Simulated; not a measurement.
# Cr2F4, LDA +U: a self-consistent calculation at fixed positions

Program: an electronic-structure code (development build), plane waves with its own PAW datasets. The cell is a known structure type with other elements put in, at an estimated volume. It was generated, and needn't be a real material.

## Input

Lengths are in Å, energies in eV and positions fractional. Keys for the starting density, mixing and convergence are left out.

```yaml
crystal:
  lattice:
    - [4.94260472, 0.0, 0.0]
    - [0.0, 4.94260472, 0.0]
    - [0.0, 0.0, 3.2490295]
  atoms:
    - { symbol: Cr, position: [0.0, 0.0, 0.0], spin: 4.0 }
    - { symbol: Cr, position: [0.5, 0.5, 0.5], spin: 4.0 }
    - { symbol: F, position: [0.304, 0.304, 0.0] }
    - { symbol: F, position: [0.696, 0.696, 0.0] }
    - { symbol: F, position: [0.804, 0.196, 0.5] }
    - { symbol: F, position: [0.196, 0.804, 0.5] }
kpoints:
  mp_grid: { grid: [4, 4, 6], shift: [0.0, 0.0, 0.5] }
magnetization:
  spin_polarized: true
scf:
  occupations: { method: gaussian, width: 0.0368 }
hamiltonian:
  pseudopotentials: { kind: paw }
  xc: lda
  hubbard:
    projectors: all-electron-ortho-atomic
    sites: [{ species: Cr, l: d, u_eff: 3.34 }]
basis:
  ecutwfc: 420
```

## Result

- Free energy: -9819.2400 eV per cell, -1636.5400 eV per atom (its zero depends on the PAW datasets)
- Energy extrapolated to zero smearing: -9819.2400 eV per cell
- Valence electrons: 56
- k-points at the start of the run: 18
- Spin: collinear
- Total spin moment of the cell: about 8.0 μB

Electrons near each atom are the smooth valence density's integral over a sphere (radii in Å: Cr 1.40, F 0.96). The spheres may overlap, only waves up to 11 Å⁻¹ are summed, and the values aren't ionic charges. The spin moments are the program's own, from other spheres that don't overlap.

| Atom | Electrons | Spin moment, μB |
|---|---|---|
| Cr 1 | 13.10 | 3.26 |
| Cr 2 | 13.10 | 3.26 |
| F 3 | 6.70 | 0.03 |
| F 4 | 6.70 | 0.03 |
| F 5 | 6.70 | 0.03 |
| F 6 | 6.70 | 0.03 |

Long-wave Fourier components of the smooth valence density, as the integral over the cell of the density times exp(-iG·r), in electrons:

| h k l | d, Å | Re | Im |
|---|---|---|---|
| 1 1 0 | 3.495 | 22.8 | 0.00 |
| 1 -1 0 | 3.495 | 22.8 | 0.00 |
| 0 1 1 | 2.715 | 10.6 | 0.00 |
| 0 1 -1 | 2.715 | 10.6 | 0.00 |
| 1 0 1 | 2.715 | 10.6 | 0.00 |
| 1 0 -1 | 2.715 | 10.6 | 0.00 |
| 0 2 0 | 2.471 | 1.40 | 0.00 |
| 2 0 0 | 2.471 | 1.40 | 0.00 |
| 1 1 1 | 2.380 | -16.6 | 0.00 |
| 1 1 -1 | 2.380 | -16.6 | 0.00 |
| 1 -1 1 | 2.380 | 16.6 | 0.00 |
| 1 -1 -1 | 2.380 | 16.6 | 0.00 |
| 1 2 0 | 2.210 | 10.6 | 0.00 |
| 1 -2 0 | 2.210 | -10.6 | 0.00 |

This state isn't known to be the ground state.
